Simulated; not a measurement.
# Zr2Zn2K2, r2SCAN: a self-consistent calculation at fixed positions

Program: an electronic-structure code (development build), plane waves with its own PAW datasets. The cell is a known structure type with other elements put in, at an estimated volume. It was generated, and needn't be a real material.

## Input

Lengths are in Å, energies in eV and positions fractional. Keys for the starting density, mixing and convergence are left out.

```yaml
crystal:
  lattice:
    - [2.034891, 3.524531, 0.0]
    - [-2.034891, 3.524531, 0.0]
    - [0.0, 0.0, 10.089876]
  atoms:
    - { symbol: Zr, position: [0.3333, 0.3334, 0.25] }
    - { symbol: Zr, position: [0.6666, 0.6667, 0.75] }
    - { symbol: Zn, position: [0.3333, 0.3334, 0.75] }
    - { symbol: Zn, position: [0.6666, 0.6667, 0.25] }
    - { symbol: K, position: [0.0, 0.0, 0.0] }
    - { symbol: K, position: [0.0, 0.0, 0.5] }
kpoints:
  mp_grid: { grid: [5, 5, 2], shift: [0.0, 0.0, 0.5] }
magnetization:
  spin_polarized: false
scf:
  occupations: { method: fermi_dirac }
  lower_state_search: "off"
hamiltonian:
  pseudopotentials: { kind: paw }
  xc: r2scan
basis:
  ecutwfc: 500
```

## Result

- Free energy: -18119.1455 eV per cell, -3019.8576 eV per atom (its zero depends on the PAW datasets)
- Energy extrapolated to zero smearing: -18119.0610 eV per cell
- Valence electrons: 66
- k-points at the start of the run: 9
- Spin: not polarised

Electrons near each atom are the smooth valence density's integral over a sphere (radii in Å: Zr 1.40, Zn 1.40, K 1.40). The spheres may overlap, only waves up to 11 Å⁻¹ are summed, and the values aren't ionic charges.

| Atom | Electrons |
|---|---|
| Zr 1 | 10.25 |
| Zr 2 | 10.25 |
| Zn 3 | 11.97 |
| Zn 4 | 11.97 |
| K 5 | 7.93 |
| K 6 | 7.93 |

Long-wave Fourier components of the smooth valence density, as its integral over the cell times exp(-iG·r), in electrons:

| h k l | d, Å | Re | Im |
|---|---|---|---|
| 0 0 2 | 5.045 | -25.2 | 0.00 |
| 1 0 0 | 3.525 | -4.51 | -0.01 |
| 0 1 0 | 3.525 | -4.51 | 0.01 |
| 1 1 0 | 3.525 | -4.51 | 0.00 |
| 1 0 1 | 3.327 | 4.32 | 0.00 |
| 1 0 -1 | 3.327 | -4.32 | 0.00 |
| 0 1 1 | 3.327 | 4.32 | 0.00 |
| 0 1 -1 | 3.327 | -4.32 | 0.00 |
| 1 1 1 | 3.327 | -4.32 | 0.00 |
| 1 1 -1 | 3.327 | 4.32 | 0.00 |
| 0 1 2 | 2.889 | 23.5 | 0.00 |
| 0 1 -2 | 2.889 | 23.5 | 0.00 |
| 1 0 2 | 2.889 | 23.5 | 0.00 |
| 1 0 -2 | 2.889 | 23.5 | 0.00 |

This state isn't known to be the ground state.
